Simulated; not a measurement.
# GeBr4, r2SCAN: a self-consistent calculation at fixed positions

Program: an electronic-structure code (development build), plane waves with its own PAW datasets. The system is an isolated atom, molecule or cluster in a periodic box.

## Input

Lengths are in Å, energies in eV and positions fractional. Keys for the starting density, mixing and convergence are left out.

```yaml
crystal:
  lattice:
    - [15.905416, 0.0, 0.0]
    - [0.0, 15.530032, 0.0]
    - [0.0, 0.0, 13.197227]
  atoms:
    - { symbol: Ge, position: [0.503470082, 0.4942139, 0.502295687] }
    - { symbol: Br, position: [0.499288984, 0.627489274, 0.438357489] }
    - { symbol: Br, position: [0.636280911, 0.500674981, 0.477074305] }
    - { symbol: Br, position: [0.508202253, 0.372510726, 0.561642511] }
    - { symbol: Br, position: [0.363719089, 0.496750684, 0.523925371] }
kpoints:
  mp_grid: { grid: [1, 1, 1], shift: [0.0, 0.0, 0.0] }
magnetization:
  spin_polarized: false
scf:
  occupations: { method: cold, width: 0.1707 }
  lower_state_search: "off"
hamiltonian:
  pseudopotentials: { kind: paw }
  xc: r2scan
basis:
  ecutwfc: 500
```

## Result

- Free energy: -15473.8364 eV per cell, -3094.7673 eV per atom (its zero depends on the PAW datasets)
- Energy extrapolated to zero smearing: -15473.8364 eV per cell
- Valence electrons: 42
- k-points at the start of the run: 1
- Spin: not polarised

Electrons near each atom are the smooth valence density's integral over a sphere (radii in Å: Ge 1.40, Br 1.40). The spheres may overlap, only waves up to 11 Å⁻¹ are summed, and the values aren't ionic charges.

| Atom | Electrons |
|---|---|
| Ge 1 | 13.83 |
| Br 2 | 6.19 |
| Br 3 | 6.29 |
| Br 4 | 6.38 |
| Br 5 | 6.18 |

Long-wave Fourier components of the smooth valence density, as its integral over the cell times exp(-iG·r), in electrons:

| h k l | d, Å | Re | Im |
|---|---|---|---|
| 1 0 0 | 15.905 | -36.1 | 0.58 |
| 0 1 0 | 15.530 | -36.6 | -0.54 |
| 0 0 1 | 13.197 | -39.2 | 0.21 |
| 1 1 0 | 11.112 | 31.3 | 0.01 |
| 1 -1 0 | 11.112 | 30.9 | -0.96 |
| 1 0 1 | 10.156 | 35.0 | -0.74 |
| 1 0 -1 | 10.156 | 32.4 | -0.36 |
| 0 1 1 | 10.056 | 38.0 | 0.32 |
| 0 1 -1 | 10.056 | 30.9 | 0.75 |
| 1 1 1 | 8.500 | -34.1 | 0.23 |
| 1 1 -1 | 8.500 | -24.7 | -0.28 |
| 1 -1 1 | 8.500 | -27.0 | 1.07 |
| 1 -1 -1 | 8.500 | -31.2 | 0.81 |
| 2 0 0 | 7.953 | 23.3 | -1.10 |

This state isn't known to be the ground state.
